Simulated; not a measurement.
# O6La2Ti, LDA: a self-consistent calculation at fixed positions

Program: an electronic-structure code (development build), plane waves with its own PAW datasets. The cell is a known structure type with other elements put in, at an estimated volume. It was generated, and needn't be a real material.

## Input

Lengths are in Å, energies in eV and positions fractional. Keys for the starting density, mixing and convergence are left out.

```yaml
crystal:
  lattice:
    - [0.0, 4.07013557, 0.0]
    - [4.07013557, 0.0, 0.0]
    - [2.03506729, 2.03506729, -7.95811581]
  atoms:
    - { symbol: O, position: [0.31, 0.31, 0.88] }
    - { symbol: O, position: [0.69, 0.19, 0.12] }
    - { symbol: O, position: [0.81, 0.81, 0.88] }
    - { symbol: O, position: [0.19, 0.69, 0.12] }
    - { symbol: O, position: [0.75, 0.25, 0.5] }
    - { symbol: O, position: [0.25, 0.75, 0.5] }
    - { symbol: La, position: [0.174, 0.174, 0.652] }
    - { symbol: La, position: [0.826, 0.826, 0.348] }
    - { symbol: Ti, position: [0.5, 0.5, 0.0] }
kpoints:
  mp_grid: { grid: [5, 5, 3], shift: [0.5, 0.5, 0.5] }
magnetization:
  spin_polarized: true
  magnetic_field: 230.14
scf:
  occupations: { method: cold, width: 0.1189 }
hamiltonian:
  pseudopotentials: { kind: paw }
  xc: lda
basis:
  ecutwfc: 420
```

## Result

- Free energy: -17942.1252 eV per cell, -1993.5695 eV per atom (its zero depends on the PAW datasets)
- Energy extrapolated to zero smearing: -17942.1245 eV per cell
- Valence electrons: 70
- k-points at the start of the run: 24
- Spin: collinear
- Total spin moment of the cell: about 2.1 μB

Electrons near each atom are the smooth valence density's integral over a sphere (radii in Å: O 0.95, La 1.40, Ti 1.40). The spheres may overlap, only waves up to 11 Å⁻¹ are summed, and the values aren't ionic charges. The spin moments are the program's own, from other spheres that don't overlap.

| Atom | Electrons | Spin moment, μB |
|---|---|---|
| O 1 | 5.63 | 0.37 |
| O 2 | 5.63 | 0.37 |
| O 3 | 5.63 | 0.37 |
| O 4 | 5.63 | 0.37 |
| O 5 | 5.67 | 0.14 |
| O 6 | 5.67 | 0.14 |
| La 7 | 8.40 | 0.01 |
| La 8 | 8.40 | 0.01 |
| Ti 9 | 13.64 | -0.05 |

Long-wave Fourier components of the smooth valence density, as its integral over the cell times exp(-iG·r), in electrons:

| h k l | d, Å | Re | Im |
|---|---|---|---|
| 0 0 1 | 7.958 | 5.49 | 0.00 |
| 0 0 2 | 3.979 | 16.6 | 0.00 |
| 0 1 0 | 3.943 | -3.17 | 0.00 |
| 0 1 1 | 3.943 | -3.17 | 0.00 |
| 1 0 0 | 3.943 | -3.17 | 0.00 |
| 1 0 1 | 3.943 | -3.17 | 0.00 |
| 0 1 2 | 3.229 | -16.8 | 0.00 |
| 1 0 2 | 3.229 | -16.8 | 0.00 |
| 0 1 -1 | 3.229 | -16.8 | 0.00 |
| 1 0 -1 | 3.229 | -16.8 | 0.00 |
| 1 1 1 | 2.878 | 5.84 | 0.00 |
| 1 -1 0 | 2.878 | 5.84 | 0.00 |
| 1 -1 1 | 2.707 | 11.2 | 11.5 |
| 1 -1 -1 | 2.707 | 11.2 | -11.5 |

This state isn't known to be the ground state.
